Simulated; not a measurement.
# Nb2P2S2, r2SCAN with spin-orbit coupling: a self-consistent calculation at fixed positions

Program: an electronic-structure code (development build), plane waves with its own PAW datasets. The cell is a known structure type with other elements put in, at an estimated volume. It was generated, and needn't be a real material.

## Input

Lengths are in Å, energies in eV and positions fractional. Keys for the starting density, mixing and convergence are left out.

```yaml
crystal:
  lattice:
    - [0.0, 0.0, 4.64214]
    - [3.333559, 0.0, 0.0]
    - [1.66678, 5.936278, -2.32107]
  atoms:
    - { symbol: Nb, position: [0.6188, 0.8812, 0.2376], spin: 1, spin_axis: [0.25299, 0.90104, -0.3523] }
    - { symbol: Nb, position: [0.3812, 0.1188, 0.7624], spin: 1, spin_axis: [0.25299, 0.90104, -0.3523] }
    - { symbol: P, position: [0.221, 0.5, 0.0] }
    - { symbol: P, position: [0.779, 0.5, 0.0] }
    - { symbol: S, position: [0.211, 0.789, 0.422] }
    - { symbol: S, position: [0.789, 0.211, 0.578] }
kpoints:
  mp_grid: { grid: [4, 6, 3], shift: [0.0, 0.0, 0.5] }
magnetization:
  noncollinear: true
  spin_orbit: true
scf:
  occupations: { method: methfessel_paxton, width: 0.103 }
hamiltonian:
  pseudopotentials: { kind: paw_fr }
  xc: r2scan
basis:
  ecutwfc: 500
```

## Result

- Free energy: -12450.7954 eV per cell, -2075.1326 eV per atom (its zero depends on the PAW datasets)
- Energy extrapolated to zero smearing: -12450.7952 eV per cell
- Valence electrons: 48
- k-points at the start of the run: 38
- Spin: spinor wavefunctions, with every site's spin moment under 0.01 μB

Electrons near each atom are the smooth valence density's integral over a sphere (radii in Å: Nb 1.40, P 1.39, S 1.32). The spheres may overlap, only waves up to 11 Å⁻¹ are summed, and the values aren't ionic charges.

| Atom | Electrons |
|---|---|
| Nb 1 | 11.55 |
| Nb 2 | 11.55 |
| P 3 | 5.20 |
| P 4 | 5.20 |
| S 5 | 5.51 |
| S 6 | 5.51 |

Long-wave Fourier components of the smooth valence density, as its integral over the cell times exp(-iG·r), in electrons:

| h k l | d, Å | Re | Im |
|---|---|---|---|
| 0 0 1 | 5.936 | 0.80 | 0.00 |
| 1 0 0 | 4.323 | -10.6 | 0.00 |
| 1 0 -1 | 4.323 | -10.6 | 0.00 |
| 0 1 1 | 3.209 | 8.02 | 0.00 |
| 0 1 0 | 3.209 | 8.02 | 0.00 |
| 1 0 1 | 3.012 | 5.30 | 0.00 |
| 1 0 -2 | 3.012 | 5.30 | 0.00 |
| 0 0 2 | 2.968 | -6.71 | 0.00 |
| 1 1 0 | 2.708 | -8.17 | 0.00 |
| 1 -1 -1 | 2.708 | -8.17 | 0.00 |
| 0 1 2 | 2.550 | -11.5 | 0.00 |
| 0 1 -1 | 2.550 | -11.5 | 0.00 |
| 1 1 1 | 2.463 | -4.27 | 0.00 |
| 1 -1 -2 | 2.463 | -4.27 | 0.00 |

This state isn't known to be the ground state.
